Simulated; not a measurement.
# PdCl4K2, PBE with spin-orbit coupling: a self-consistent calculation at fixed positions

Program: an electronic-structure code (development build), plane waves with its own PAW datasets. The cell is strained, with displaced atoms. It was generated, and needn't be a real material.

## Input

Lengths are in Å, energies in eV and positions fractional. Keys for the starting density, mixing and convergence are left out.

```yaml
crystal:
  lattice:
    - [7.074183, 0.274889, 0.002574]
    - [0.274889, 6.982434, -0.097522]
    - [0.001497, -0.056715, 4.178796]
  atoms:
    - { symbol: Pd, position: [0.014564, 0.028071, 0.998458], spin: 1, spin_axis: [0.00036, -0.01357, 0.99991] }
    - { symbol: Cl, position: [0.232805, 0.204251, 0.03907] }
    - { symbol: Cl, position: [0.756463, 0.235731, 0.950323] }
    - { symbol: Cl, position: [0.744279, 0.804958, 0.948946] }
    - { symbol: Cl, position: [0.22535, 0.783736, 0.065843] }
    - { symbol: K, position: [0.5274, 0.991687, 0.525339] }
    - { symbol: K, position: [0.026081, 0.509447, 0.579312] }
kpoints:
  mp_grid: { grid: [3, 3, 4], shift: [0.0, 0.5, 0.5] }
magnetization:
  noncollinear: true
  spin_orbit: true
scf:
  occupations: { method: cold, width: 0.0941 }
hamiltonian:
  pseudopotentials: { kind: paw_fr }
  xc: pbe
basis:
  ecutwfc: 420
```

## Result

- Free energy: -14376.9918 eV per cell, -2053.8560 eV per atom (its zero depends on the PAW datasets)
- Energy extrapolated to zero smearing: -14376.9918 eV per cell
- Valence electrons: 64
- k-points at the start of the run: 36
- Spin: spinor wavefunctions, with every site's spin moment under 0.01 μB

Electrons near each atom are the smooth valence density's integral over a sphere (radii in Å: Pd 1.40, Cl 1.28, K 1.40). The spheres may overlap, only waves up to 11 Å⁻¹ are summed, and the values aren't ionic charges.

| Atom | Electrons |
|---|---|
| Pd 1 | 17.71 |
| Cl 2 | 6.47 |
| Cl 3 | 6.29 |
| Cl 4 | 6.23 |
| Cl 5 | 6.32 |
| K 6 | 7.89 |
| K 7 | 7.81 |

Long-wave Fourier components of the smooth valence density, as its integral over the cell times exp(-iG·r), in electrons:

| h k l | d, Å | Re | Im |
|---|---|---|---|
| 1 0 0 | 7.058 | 18.0 | -1.24 |
| 0 1 0 | 6.965 | 21.9 | -2.20 |
| 1 1 0 | 5.163 | 1.51 | -2.17 |
| 1 -1 0 | 4.774 | 1.28 | 3.30 |
| 0 0 1 | 4.178 | 20.9 | 4.12 |
| 0 1 -1 | 3.627 | 15.5 | -1.43 |
| 1 0 1 | 3.599 | 9.48 | 0.43 |
| 1 0 -1 | 3.591 | 19.8 | -2.76 |
| 0 1 1 | 3.540 | 16.3 | -5.01 |
| 2 0 0 | 3.529 | 6.68 | -8.42 |
| 0 2 0 | 3.482 | 8.49 | -3.14 |
| 1 1 -1 | 3.278 | 23.6 | -1.37 |
| 2 1 0 | 3.252 | 9.14 | -4.17 |
| 1 2 0 | 3.224 | 7.49 | -6.58 |

This state isn't known to be the ground state.
